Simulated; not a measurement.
# Mn3Rh3Sb3, a composed functional: a self-consistent calculation at fixed positions

Program: an electronic-structure code (development build), plane waves with its own PAW datasets. The cell is a known structure type with other elements put in, then strained and with its atoms displaced. It was generated, and needn't be a real material.

## Input

Lengths are in Å, energies in eV and positions fractional. Keys for the starting density, mixing and convergence are left out.

```yaml
crystal:
  lattice:
    - [6.837113, -0.148099, -0.150424]
    - [-3.546814, 6.09486, 0.106831]
    - [-0.086188, 0.020919, 3.954507]
  atoms:
    - { symbol: Mn, position: [0.618406, 0.025748, 0.561279] }
    - { symbol: Mn, position: [0.418706, 0.417601, 0.579965] }
    - { symbol: Mn, position: [0.010511, 0.572525, 0.530383] }
    - { symbol: Rh, position: [0.294497, 0.021223, 0.97501] }
    - { symbol: Rh, position: [0.750166, 0.757555, 0.968242] }
    - { symbol: Rh, position: [0.997944, 0.237511, 0.972799] }
    - { symbol: Sb, position: [0.004909, 0.032071, 0.454438] }
    - { symbol: Sb, position: [0.3146, 0.661517, 0.990728] }
    - { symbol: Sb, position: [0.687942, 0.368996, 0.020606] }
kpoints:
  mp_grid: { grid: [3, 3, 5], shift: [0.0, 0.0, 0.0] }
magnetization:
  spin_polarized: false
scf:
  occupations: { method: gaussian, width: 0.2225 }
  lower_state_search: "off"
hamiltonian:
  pseudopotentials: { kind: paw }
  xc:
    exchange: { pbe: { weight: 1.0, kappa: 1.23, mu: 0.1358 } }
    correlation: { pbe: { weight: 1.0, beta: 0.0413 } }
basis:
  ecutwfc: 420
```

## Result

- Free energy: -49955.5525 eV per cell, -5550.6169 eV per atom (its zero depends on the PAW datasets)
- Energy extrapolated to zero smearing: -49955.2656 eV per cell
- Valence electrons: 141
- k-points at the start of the run: 23
- Spin: not polarised

Electrons near each atom are the smooth valence density's integral over a sphere (radii in Å: Mn 1.40, Rh 1.40, Sb 1.40). The spheres may overlap, only waves up to 11 Å⁻¹ are summed, and the values aren't ionic charges.

| Atom | Electrons |
|---|---|
| Mn 1 | 14.17 |
| Mn 2 | 14.23 |
| Mn 3 | 14.26 |
| Rh 4 | 16.24 |
| Rh 5 | 16.31 |
| Rh 6 | 16.51 |
| Sb 7 | 13.46 |
| Sb 8 | 13.29 |
| Sb 9 | 13.35 |

Long-wave Fourier components of the smooth valence density, as its integral over the cell times exp(-iG·r), in electrons:

| h k l | d, Å | Re | Im |
|---|---|---|---|
| 1 -1 0 | 6.050 | 3.45 | 4.08 |
| 0 1 0 | 6.016 | 3.32 | -5.97 |
| 1 0 0 | 5.832 | 5.46 | 2.10 |
| 0 0 1 | 3.951 | 15.9 | 15.6 |
| 1 -2 0 | 3.525 | 5.14 | 3.71 |
| 2 -1 0 | 3.414 | 0.56 | 11.7 |
| 1 1 0 | 3.396 | 1.91 | -2.28 |
| 1 -1 -1 | 3.376 | 3.64 | -2.82 |
| 1 0 -1 | 3.322 | -4.18 | 5.93 |
| 0 1 1 | 3.317 | 0.66 | 0.62 |
| 0 1 -1 | 3.289 | -0.07 | 5.56 |
| 1 -1 1 | 3.245 | -1.99 | -3.52 |
| 1 0 1 | 3.223 | -2.21 | -7.18 |
| 2 -2 0 | 3.025 | 11.2 | 4.60 |

This state isn't known to be the ground state.
